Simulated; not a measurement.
# Te2OsSc6, r2SCAN: a self-consistent calculation at fixed positions

Program: an electronic-structure code (development build), plane waves with its own PAW datasets. The cell is strained, with displaced atoms. It was generated, and needn't be a real material.

## Input

Lengths are in Å, energies in eV and positions fractional. Keys for the starting density, mixing and convergence are left out.

```yaml
crystal:
  lattice:
    - [7.501298, 0.130136, -0.110923]
    - [-3.637948, 6.88262, 0.069587]
    - [-0.056196, 0.008263, 3.989338]
  atoms:
    - { symbol: Te, position: [0.351314, 0.694357, 0.031] }
    - { symbol: Te, position: [0.663992, 0.329244, 0.022709] }
    - { symbol: Os, position: [0.97879, 0.005325, 0.498192] }
    - { symbol: Sc, position: [0.601977, 0.016664, 0.501975] }
    - { symbol: Sc, position: [0.388289, 0.380189, 0.508623] }
    - { symbol: Sc, position: [0.993806, 0.612782, 0.566201] }
    - { symbol: Sc, position: [0.225559, 0.004321, 0.012315] }
    - { symbol: Sc, position: [0.758664, 0.75713, 0.985868] }
    - { symbol: Sc, position: [0.979611, 0.231241, 0.000166] }
kpoints:
  mp_grid: { grid: [3, 3, 5], shift: [0.5, 0.0, 0.5] }
magnetization:
  spin_polarized: false
scf:
  occupations: { method: cold, width: 0.0464 }
  lower_state_search: "off"
hamiltonian:
  pseudopotentials: { kind: paw }
  xc: r2scan
basis:
  ecutwfc: 500
```

## Result

- Free energy: -38237.3217 eV per cell, -4248.5913 eV per atom (its zero depends on the PAW datasets)
- Energy extrapolated to zero smearing: -38237.3220 eV per cell
- Valence electrons: 114
- k-points at the start of the run: 23
- Spin: not polarised

Electrons near each atom are the smooth valence density's integral over a sphere (radii in Å: Te 1.40, Os 1.40, Sc 1.40). The spheres may overlap, only waves up to 11 Å⁻¹ are summed, and the values aren't ionic charges.

| Atom | Electrons |
|---|---|
| Te 1 | 14.26 |
| Te 2 | 14.31 |
| Os 3 | 14.93 |
| Sc 4 | 9.47 |
| Sc 5 | 9.38 |
| Sc 6 | 9.39 |
| Sc 7 | 9.61 |
| Sc 8 | 9.59 |
| Sc 9 | 9.66 |

Long-wave Fourier components of the smooth valence density, as the integral over the cell of the density times exp(-iG·r), in electrons:

| h k l | d, Å | Re | Im |
|---|---|---|---|
| 0 1 0 | 6.945 | 9.30 | -1.15 |
| 1 0 0 | 6.691 | 4.69 | 3.91 |
| 1 -1 0 | 6.506 | 4.75 | -0.07 |
| 1 1 0 | 4.000 | 18.5 | 1.67 |
| 0 0 1 | 3.988 | 11.7 | -0.30 |
| 1 -2 0 | 3.881 | 16.5 | 6.51 |
| 2 -1 0 | 3.748 | 16.9 | -1.45 |
| 0 2 0 | 3.472 | -2.03 | -1.49 |
| 0 1 1 | 3.466 | -9.43 | 0.53 |
| 1 0 -1 | 3.462 | -7.39 | -4.07 |
| 0 1 -1 | 3.451 | -6.15 | 3.69 |
| 1 -1 -1 | 3.442 | -11.1 | -1.39 |
| 1 0 1 | 3.391 | -10.0 | 4.51 |
| 1 -1 1 | 3.359 | -7.29 | -0.33 |

This state isn't known to be the ground state.
